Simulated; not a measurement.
# RbPrS2, PBE: a self-consistent calculation at fixed positions

Program: an electronic-structure code (development build), plane waves with its own PAW datasets. The cell is a known structure type with other elements put in, then strained and with its atoms displaced. It was generated, and needn't be a real material.

## Input

Lengths are in Å, energies in eV and positions fractional. Keys for the starting density, mixing and convergence are left out.

```yaml
crystal:
  lattice:
    - [4.265425, 0.002923, -0.039329]
    - [-2.130181, 3.565383, 0.142385]
    - [-2.20267, 1.442585, 7.602073]
  atoms:
    - { symbol: Rb, position: [0.932979, 0.035504, 0.955869] }
    - { symbol: Pr, position: [0.457147, 0.501427, 0.502646] }
    - { symbol: S, position: [0.226391, 0.747813, 0.704538] }
    - { symbol: S, position: [0.804501, 0.215965, 0.29313] }
kpoints:
  mp_grid: { grid: [5, 5, 3], shift: [0.0, 0.5, 0.0] }
magnetization:
  spin_polarized: false
scf:
  occupations: { method: fermi_dirac }
  lower_state_search: "off"
hamiltonian:
  pseudopotentials: { kind: paw }
  xc: pbe
basis:
  ecutwfc: 420
```

## Result

- Free energy: -12012.1463 eV per cell, -3003.0366 eV per atom (its zero depends on the PAW datasets)
- Energy extrapolated to zero smearing: -12011.8920 eV per cell
- Valence electrons: 34
- k-points at the start of the run: 38
- Spin: not polarised

Electrons near each atom are the smooth valence density's integral over a sphere (radii in Å: Rb 1.40, Pr 1.40, S 1.32). The spheres may overlap, only waves up to 11 Å⁻¹ are summed, and the values aren't ionic charges.

| Atom | Electrons |
|---|---|
| Rb 1 | 7.52 |
| Pr 2 | 10.42 |
| S 3 | 5.42 |
| S 4 | 5.35 |

Long-wave Fourier components of the smooth valence density, as its integral over the cell times exp(-iG·r), in electrons:

| h k l | d, Å | Re | Im |
|---|---|---|---|
| 0 0 1 | 7.527 | -6.61 | 2.24 |
| 0 0 2 | 3.764 | 5.54 | 2.44 |
| 1 -1 -1 | 3.638 | -2.37 | -0.09 |
| 1 0 0 | 3.626 | -0.31 | 0.03 |
| 0 1 0 | 3.481 | -1.18 | -0.92 |
| 1 0 -1 | 3.465 | 4.63 | 3.33 |
| 0 1 1 | 3.464 | 5.06 | -0.70 |
| 1 -1 0 | 3.427 | 4.21 | 6.10 |
| 1 -1 -2 | 3.142 | 15.7 | 0.95 |
| 1 0 1 | 3.100 | 14.0 | 3.79 |
| 0 1 -1 | 2.923 | 13.7 | -1.35 |
| 0 1 2 | 2.894 | 0.65 | 1.79 |
| 1 0 -2 | 2.819 | 0.39 | -2.20 |
| 1 -1 1 | 2.773 | 0.08 | 1.07 |

This state isn't known to be the ground state.
